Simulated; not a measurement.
# CsH, a composed functional: a self-consistent calculation at fixed positions

Program: an electronic-structure code (development build), plane waves with its own PAW datasets. The cell is a known structure type with other elements put in, at an estimated volume. It was generated, and needn't be a real material.

## Input

Lengths are in Å, energies in eV and positions fractional. Keys for the starting density, mixing and convergence are left out.

```yaml
crystal:
  lattice:
    - [0.0, 2.767905, 2.767905]
    - [2.767905, 0.0, 2.767905]
    - [2.767905, 2.767905, 0.0]
  atoms:
    - { symbol: Cs, position: [0.0, 0.0, 0.0] }
    - { symbol: H, position: [0.5, 0.5, 0.5] }
kpoints:
  mp_grid: { grid: [3, 3, 3], shift: [0, 0, 0] }
magnetization:
  spin_polarized: false
scf:
  occupations: { method: fermi_dirac }
hamiltonian:
  pseudopotentials: { kind: paw }
  xc:
    exchange: hjs_pbesol
    correlation: pbesol
    exx: { coeff: 0.174, omega: 0.189 }
basis:
  ecutwfc: 420
```

## Result

The hybrid ran on the mesh above. Its free energy and density were then corrected to a 6×6×6 mesh, by adding the change that a PBEsol run showed between the two meshes.

- Free energy: -5620.8536 eV per cell, -2810.4268 eV per atom (its zero depends on the PAW datasets)
- Valence electrons: 10
- k-points at the start of the run: 4
- Spin: not polarised

Electrons near each atom are the smooth valence density's integral over a sphere (radii in Å: Cs 1.40, H 0.66). The spheres may overlap, only waves up to 11 Å⁻¹ are summed, and the values aren't ionic charges.

| Atom | Electrons |
|---|---|
| Cs 1 | 6.73 |
| H 2 | 0.65 |

Long-wave Fourier components of the smooth valence density, as its integral over the cell times exp(-iG·r), in electrons:

| h k l | d, Å | Re | Im |
|---|---|---|---|
| 0 0 1 | 3.196 | 2.45 | 0.00 |
| 0 1 0 | 3.196 | 2.45 | 0.00 |
| 1 0 0 | 3.196 | 2.45 | 0.00 |
| 1 1 1 | 3.196 | 2.45 | 0.00 |
| 0 1 1 | 2.768 | 3.34 | 0.00 |
| 1 0 1 | 2.768 | 3.34 | 0.00 |
| 1 1 0 | 2.768 | 3.34 | 0.00 |
| 0 1 -1 | 1.957 | 0.95 | 0.00 |
| 1 0 -1 | 1.957 | 0.95 | 0.00 |
| 1 1 2 | 1.957 | 0.95 | 0.00 |
| 1 2 1 | 1.957 | 0.95 | 0.00 |
| 1 -1 0 | 1.957 | 0.95 | 0.00 |
| 2 1 1 | 1.957 | 0.95 | 0.00 |
| 0 1 2 | 1.669 | -0.40 | 0.00 |

This state isn't known to be the ground state.
